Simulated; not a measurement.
# Pt4La2, LDA: a self-consistent calculation at fixed positions

Program: an electronic-structure code (development build), plane waves with its own PAW datasets. The cell is a known structure type with other elements put in, at an estimated volume. It was generated, and needn't be a real material.

## Input

Lengths are in Å, energies in eV and positions fractional. Keys for the starting density, mixing and convergence are left out.

```yaml
crystal:
  lattice:
    - [0.0, 3.877431, 3.877431]
    - [3.877431, 0.0, 3.877431]
    - [3.877431, 3.877431, 0.0]
  atoms:
    - { symbol: Pt, position: [0.625, 0.625, 0.625] }
    - { symbol: Pt, position: [0.125, 0.625, 0.625] }
    - { symbol: Pt, position: [0.625, 0.625, 0.125] }
    - { symbol: Pt, position: [0.625, 0.125, 0.625] }
    - { symbol: La, position: [0.0, 0.0, 0.0] }
    - { symbol: La, position: [0.25, 0.25, 0.25] }
kpoints:
  mp_grid: { grid: [4, 4, 4], shift: [0.0, 0.0, 0.0] }
magnetization:
  spin_polarized: false
scf:
  occupations: { method: fermi_dirac }
  lower_state_search: "off"
hamiltonian:
  pseudopotentials: { kind: paw }
  xc: lda
basis:
  ecutwfc: 420
```

## Result

- Free energy: -61138.7688 eV per cell, -10189.7948 eV per atom (its zero depends on the PAW datasets)
- Energy extrapolated to zero smearing: -61138.7003 eV per cell
- Valence electrons: 94
- k-points at the start of the run: 8
- Spin: not polarised

Electrons near each atom are the smooth valence density's integral over a sphere (radii in Å: Pt 1.40, La 1.40). The spheres may overlap, only waves up to 11 Å⁻¹ are summed, and the values aren't ionic charges.

| Atom | Electrons |
|---|---|
| Pt 1 | 17.10 |
| Pt 2 | 17.10 |
| Pt 3 | 17.10 |
| Pt 4 | 17.10 |
| La 5 | 8.32 |
| La 6 | 8.32 |

Long-wave Fourier components of the smooth valence density, as its integral over the cell times exp(-iG·r), in electrons:

| h k l | d, Å | Re | Im |
|---|---|---|---|
| 1 1 1 | 4.477 | -13.4 | -13.4 |
| 0 0 1 | 4.477 | -13.4 | 13.4 |
| 0 1 0 | 4.477 | -13.4 | 13.4 |
| 1 0 0 | 4.477 | -13.4 | 13.4 |
| 0 1 -1 | 2.742 | 6.62 | 0.00 |
| 1 0 -1 | 2.742 | 6.62 | 0.00 |
| 1 1 2 | 2.742 | 6.62 | 0.00 |
| 1 2 1 | 2.742 | 6.62 | 0.00 |
| 1 -1 0 | 2.742 | 6.62 | 0.00 |
| 2 1 1 | 2.742 | 6.62 | 0.00 |
| 0 1 2 | 2.338 | 13.9 | 13.9 |
| 0 2 1 | 2.338 | 13.9 | 13.9 |
| 1 0 2 | 2.338 | 13.9 | 13.9 |
| 1 2 0 | 2.338 | 13.9 | 13.9 |

This state isn't known to be the ground state.
